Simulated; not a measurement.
# O4I2Bi2Ba2, PBE: a self-consistent calculation at fixed positions

Program: an electronic-structure code (development build), plane waves with its own PAW datasets. The cell is strained, with displaced atoms. It was generated, and needn't be a real material.

## Input

Lengths are in Å, energies in eV and positions fractional. Keys for the starting density, mixing and convergence are left out.

```yaml
crystal:
  lattice:
    - [5.967749, -0.031787, 0.046668]
    - [3.020717, -7.011192, -0.033948]
    - [-0.044909, -0.04756, -5.797224]
  atoms:
    - { symbol: O, position: [0.266777, 0.979498, 0.018463] }
    - { symbol: O, position: [0.749685, 0.021988, 0.513177] }
    - { symbol: O, position: [0.722093, 0.006673, 0.00516] }
    - { symbol: O, position: [0.22182, 0.999563, 0.495488] }
    - { symbol: I, position: [0.724656, 0.507246, 0.728144] }
    - { symbol: I, position: [0.210459, 0.528393, 0.274289] }
    - { symbol: Bi, position: [0.110155, 0.847754, 0.742258] }
    - { symbol: Bi, position: [0.929554, 0.136647, 0.242824] }
    - { symbol: Ba, position: [0.403392, 0.205062, 0.769226] }
    - { symbol: Ba, position: [0.579343, 0.802623, 0.248827] }
kpoints:
  mp_grid: { grid: [4, 3, 3], shift: [0.0, 0.0, 0.5] }
magnetization:
  spin_polarized: false
scf:
  occupations: { method: fermi_dirac }
  lower_state_search: "off"
hamiltonian:
  pseudopotentials: { kind: paw }
  xc: pbe
basis:
  ecutwfc: 420
```

## Result

- Free energy: -53994.5049 eV per cell, -5399.4505 eV per atom (its zero depends on the PAW datasets)
- Energy extrapolated to zero smearing: -53994.5049 eV per cell
- Valence electrons: 108
- k-points at the start of the run: 19
- Spin: not polarised

Electrons near each atom are the smooth valence density's integral over a sphere (radii in Å: O 0.95, I 1.40, Bi 1.40, Ba 1.40). The spheres may overlap, only waves up to 11 Å⁻¹ are summed, and the values aren't ionic charges.

| Atom | Electrons |
|---|---|
| O 1 | 5.68 |
| O 2 | 5.60 |
| O 3 | 5.62 |
| O 4 | 5.70 |
| I 5 | 15.15 |
| I 6 | 15.15 |
| Bi 7 | 12.68 |
| Bi 8 | 12.72 |
| Ba 9 | 7.48 |
| Ba 10 | 7.55 |

Long-wave Fourier components of the smooth valence density, as the integral over the cell of the density times exp(-iG·r), in electrons:

| h k l | d, Å | Re | Im |
|---|---|---|---|
| 0 1 0 | 6.994 | 13.4 | 3.81 |
| 0 0 1 | 5.796 | -3.35 | -0.60 |
| 1 1 0 | 5.510 | 13.5 | -1.86 |
| 1 0 0 | 5.467 | 8.63 | -2.67 |
| 0 1 1 | 4.500 | 0.33 | -2.51 |
| 0 1 -1 | 4.427 | 7.74 | 1.16 |
| 1 0 -1 | 4.019 | 5.95 | 6.15 |
| 1 1 -1 | 4.010 | -12.8 | -2.82 |
| 1 1 1 | 3.978 | 7.19 | 2.48 |
| 1 0 1 | 3.936 | -12.0 | -5.64 |
| 1 2 0 | 3.693 | 10.1 | -0.12 |
| 1 -1 0 | 3.655 | -0.60 | -0.78 |
| 0 2 0 | 3.497 | 29.8 | -5.63 |
| 1 -1 -1 | 3.124 | -43.6 | -3.97 |

This state isn't known to be the ground state.
